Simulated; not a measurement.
# AsMn2Rb2, RPBE: a self-consistent calculation at fixed positions

Program: an electronic-structure code (development build), plane waves with its own PAW datasets. The cell is a crystal's, with a point defect. It was generated, and needn't be a real material.

## Input

Lengths are in Å, energies in eV and positions fractional. Keys for the starting density, mixing and convergence are left out.

```yaml
crystal:
  lattice:
    - [4.317713, -0.017202, -0.022444]
    - [-0.017202, 4.411595, -0.002928]
    - [-0.041133, -0.005365, 8.067591]
  atoms:
    - { symbol: As, position: [0.546298, 0.03618, 0.814298] }
    - { symbol: Mn, position: [0.984868, 0.013172, 0.989667] }
    - { symbol: Mn, position: [0.475387, 0.469343, 0.011989] }
    - { symbol: Rb, position: [0.010663, 0.487346, 0.6166] }
    - { symbol: Rb, position: [0.51959, 0.014045, 0.358245] }
kpoints:
  mp_grid: { grid: [4, 4, 3], shift: [0.0, 0.0, 0.5] }
magnetization:
  spin_polarized: false
scf:
  occupations: { method: gaussian, width: 0.0149 }
  lower_state_search: "off"
hamiltonian:
  pseudopotentials: { kind: paw }
  xc: rpbe
basis:
  ecutwfc: 420
```

## Result

- Free energy: -19211.6613 eV per cell, -3842.3323 eV per atom (its zero depends on the PAW datasets)
- Energy extrapolated to zero smearing: -19211.6605 eV per cell
- Valence electrons: 63
- k-points at the start of the run: 26
- Spin: not polarised

Electrons near each atom are the smooth valence density's integral over a sphere (radii in Å: As 1.40, Mn 1.40, Rb 1.40). The spheres may overlap, only waves up to 11 Å⁻¹ are summed, and the values aren't ionic charges.

| Atom | Electrons |
|---|---|
| As 1 | 14.09 |
| Mn 2 | 14.08 |
| Mn 3 | 13.97 |
| Rb 4 | 7.50 |
| Rb 5 | 7.49 |

Long-wave Fourier components of the smooth valence density, as its integral over the cell times exp(-iG·r), in electrons:

| h k l | d, Å | Re | Im |
|---|---|---|---|
| 0 0 1 | 8.067 | 23.3 | 12.0 |
| 0 1 0 | 4.412 | 12.1 | -7.25 |
| 1 0 0 | 4.317 | -11.5 | 3.12 |
| 0 0 2 | 4.034 | 14.8 | 8.07 |
| 0 1 -1 | 3.873 | 2.96 | -8.02 |
| 0 1 1 | 3.868 | 7.41 | 0.65 |
| 1 0 -1 | 3.823 | -2.27 | 1.39 |
| 1 0 1 | 3.790 | -7.26 | -0.46 |
| 1 -1 0 | 3.098 | 1.96 | 2.91 |
| 1 1 0 | 3.074 | 2.89 | 9.71 |
| 0 1 -2 | 2.979 | -9.29 | -19.2 |
| 0 1 2 | 2.975 | -6.35 | 16.6 |
| 1 0 -2 | 2.963 | 11.1 | 9.36 |
| 1 0 2 | 2.932 | 4.70 | -14.6 |

This state isn't known to be the ground state.
